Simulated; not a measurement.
# Ti7O16, PBE +U: a self-consistent calculation at fixed positions

Program: an electronic-structure code (development build), plane waves with its own PAW datasets. The cell is a crystal's, with a point defect. It was generated, and needn't be a real material.

## Input

Lengths are in Å, energies in eV and positions fractional. Keys for the starting density, mixing and convergence are left out.

```yaml
crystal:
  lattice:
    - [4.63143998, 4.63143998, 0.0]
    - [-4.63143998, 4.63143998, 0.0]
    - [0.0, 0.0, 5.97455757]
  atoms:
    - { symbol: Ti, position: [0.0, 0.0, 0.5] }
    - { symbol: Ti, position: [0.5, 0.5, 0.0] }
    - { symbol: Ti, position: [0.5, 0.5, 0.5] }
    - { symbol: Ti, position: [0.5, 0.0, 0.25] }
    - { symbol: Ti, position: [0.5, 0.0, 0.75] }
    - { symbol: Ti, position: [0.0, 0.5, 0.25] }
    - { symbol: Ti, position: [0.0, 0.5, 0.75] }
    - { symbol: O, position: [0.304, 0.0, 0.0] }
    - { symbol: O, position: [0.304, 0.0, 0.5] }
    - { symbol: O, position: [0.804, 0.5, 0.0] }
    - { symbol: O, position: [0.804, 0.5, 0.5] }
    - { symbol: O, position: [0.696, 0.0, 0.0], spin: 1.0 }
    - { symbol: O, position: [0.696, 0.0, 0.5] }
    - { symbol: O, position: [0.196, 0.5, 0.0] }
    - { symbol: O, position: [0.196, 0.5, 0.5] }
    - { symbol: O, position: [0.5, 0.696, 0.25] }
    - { symbol: O, position: [0.5, 0.696, 0.75] }
    - { symbol: O, position: [0.0, 0.196, 0.25], spin: 1.0 }
    - { symbol: O, position: [0.0, 0.196, 0.75] }
    - { symbol: O, position: [0.5, 0.304, 0.25] }
    - { symbol: O, position: [0.5, 0.304, 0.75] }
    - { symbol: O, position: [0.0, 0.804, 0.25], spin: 1.0 }
    - { symbol: O, position: [0.0, 0.804, 0.75], spin: 1.0 }
kpoints:
  mp_grid: { grid: [3, 3, 3], shift: [0.0, 0.0, 0.0] }
magnetization:
  spin_polarized: true
scf:
  occupations: { method: fermi_dirac, width: 0.013 }
hamiltonian:
  pseudopotentials: { kind: paw }
  xc: pbe
  hubbard:
    projectors: all-electron-ortho-atomic
    sites: [{ species: O, l: p, u_eff: 7.66 }]
basis:
  ecutwfc: 420
```

## Result

- Free energy: -26545.1205 eV per cell, -1154.1357 eV per atom (its zero depends on the PAW datasets)
- Energy extrapolated to zero smearing: -26545.1200 eV per cell
- Valence electrons: 180
- k-points at the start of the run: 14
- Spin: collinear
- Total spin moment of the cell: about 4.0 μB

Electrons near each atom are the smooth valence density's integral over a sphere (radii in Å: Ti 1.40, O 0.95). The spheres may overlap, only waves up to 11 Å⁻¹ are summed, and the values aren't ionic charges. The spin moments are the program's own, from other spheres that don't overlap.

| Atom | Electrons | Spin moment, μB |
|---|---|---|
| Ti 1 | 11.61 | -0.30 |
| Ti 2 | 11.61 | -0.03 |
| Ti 3 | 11.59 | -0.03 |
| Ti 4 | 11.66 | -0.23 |
| Ti 5 | 11.66 | -0.23 |
| Ti 6 | 11.65 | -0.21 |
| Ti 7 | 11.65 | -0.21 |
| O 8 | 5.55 | 0.72 |
| O 9 | 5.84 | 0.06 |
| O 10 | 5.84 | 0.04 |
| O 11 | 5.85 | 0.04 |
| O 12 | 5.55 | 0.72 |
| O 13 | 5.84 | 0.06 |
| O 14 | 5.84 | 0.04 |
| O 15 | 5.85 | 0.04 |
| O 16 | 5.85 | 0.02 |
| O 17 | 5.85 | 0.02 |
| O 18 | 5.53 | 0.75 |
| O 19 | 5.54 | 0.75 |
| O 20 | 5.85 | 0.02 |
| O 21 | 5.85 | 0.02 |
| O 22 | 5.54 | 0.75 |
| O 23 | 5.53 | 0.75 |

Long-wave Fourier components of the smooth valence density, as its integral over the cell times exp(-iG·r), in electrons:

| h k l | d, Å | Re | Im |
|---|---|---|---|
| 0 1 0 | 6.550 | -10.5 | 0.00 |
| 1 0 0 | 6.550 | -10.4 | 0.00 |
| 0 0 1 | 5.975 | -10.1 | 0.00 |
| 1 1 0 | 4.631 | -9.16 | 0.00 |
| 1 -1 0 | 4.631 | -9.16 | 0.00 |
| 0 1 1 | 4.414 | -9.03 | 0.00 |
| 0 1 -1 | 4.414 | -9.04 | 0.00 |
| 1 0 1 | 4.414 | -8.63 | 0.00 |
| 1 0 -1 | 4.414 | -8.63 | 0.00 |
| 1 1 1 | 3.660 | -7.82 | 0.00 |
| 1 1 -1 | 3.660 | -7.82 | 0.00 |
| 1 -1 1 | 3.660 | -7.82 | 0.00 |
| 1 -1 -1 | 3.660 | -7.82 | 0.00 |
| 0 2 0 | 3.275 | 61.3 | 0.00 |

This state isn't known to be the ground state.
